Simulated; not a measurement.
# Na4Cd2Pb2Co2Ho2Y2, PBE: a self-consistent calculation at fixed positions

Program: an electronic-structure code (development build), plane waves with its own PAW datasets. The cell is a stack of two films. It was generated, and needn't be a real material.

## Input

Lengths are in Å, energies in eV and positions fractional. Keys for the starting density, mixing and convergence are left out.

```yaml
crystal:
  lattice:
    - [4.711991, -0.028956, 0.074369]
    - [0.044047, -7.328031, 0.09733]
    - [0.157362, -0.135386, 10.009488]
  atoms:
    - { symbol: Na, position: [0.890437, 0.262583, 0.140226] }
    - { symbol: Na, position: [0.395009, 0.768382, 0.433339] }
    - { symbol: Cd, position: [0.400001, 0.530025, 0.147197] }
    - { symbol: Cd, position: [0.870858, 0.016026, 0.4563] }
    - { symbol: Pb, position: [0.906228, 0.775521, 0.169393] }
    - { symbol: Pb, position: [0.339738, 0.269009, 0.452552] }
    - { symbol: Na, position: [0.37574, 0.00723, 0.147513] }
    - { symbol: Na, position: [0.937072, 0.52854, 0.42747] }
    - { symbol: Co, position: [0.662845, 0.357322, 0.700296] }
    - { symbol: Co, position: [0.110083, 0.384923, 0.931585] }
    - { symbol: Ho, position: [0.604967, 0.180196, 0.90598] }
    - { symbol: Ho, position: [0.091878, 0.546311, 0.698038] }
    - { symbol: "Y", position: [0.634928, 0.684287, 0.874072] }
    - { symbol: "Y", position: [0.10031, 0.000788, 0.68717] }
kpoints:
  mp_grid: { grid: [4, 3, 2], shift: [0.0, 0.5, 0.5] }
magnetization:
  spin_polarized: false
scf:
  occupations: { method: fermi_dirac }
  lower_state_search: "off"
hamiltonian:
  pseudopotentials: { kind: paw }
  xc: pbe
basis:
  ecutwfc: 420
```

## Result

- Free energy: -86846.3275 eV per cell, -6203.3091 eV per atom (its zero depends on the PAW datasets)
- Energy extrapolated to zero smearing: -86845.5392 eV per cell
- Valence electrons: 202
- k-points at the start of the run: 12
- Spin: not polarised

Electrons near each atom are the smooth valence density's integral over a sphere (radii in Å: Na 1.40, Cd 1.40, Pb 1.40, Co 1.39, Ho 1.40, Y 1.40). The spheres may overlap, only waves up to 11 Å⁻¹ are summed, and the values aren't ionic charges.

| Atom | Electrons |
|---|---|
| Na 1 | 8.45 |
| Na 2 | 8.35 |
| Cd 3 | 18.76 |
| Cd 4 | 18.87 |
| Pb 5 | 12.12 |
| Pb 6 | 12.12 |
| Na 7 | 8.40 |
| Na 8 | 8.44 |
| Co 9 | 16.59 |
| Co 10 | 16.45 |
| Ho 11 | 19.13 |
| Ho 12 | 19.24 |
| Y 13 | 8.86 |
| Y 14 | 8.90 |

Long-wave Fourier components of the smooth valence density, as its integral over the cell times exp(-iG·r), in electrons:

| h k l | d, Å | Re | Im |
|---|---|---|---|
| 0 0 1 | 10.003 | 5.29 | 12.5 |
| 0 1 0 | 7.326 | -25.6 | -23.9 |
| 0 1 1 | 5.986 | 4.72 | -24.9 |
| 0 1 -1 | 5.837 | -36.9 | 6.75 |
| 0 0 2 | 5.002 | 4.03 | -3.30 |
| 1 0 0 | 4.710 | 8.40 | 2.65 |
| 1 0 1 | 4.314 | -26.3 | 5.90 |
| 1 0 -1 | 4.211 | -9.64 | -6.57 |
| 0 1 2 | 4.183 | 34.8 | 0.07 |
| 0 1 -2 | 4.081 | 6.65 | -29.0 |
| 1 1 0 | 3.983 | 5.88 | 28.2 |
| 1 -1 0 | 3.941 | -10.2 | 9.86 |
| 1 1 1 | 3.753 | -14.9 | -4.08 |
| 1 -1 1 | 3.682 | 5.30 | -17.5 |

This state isn't known to be the ground state.
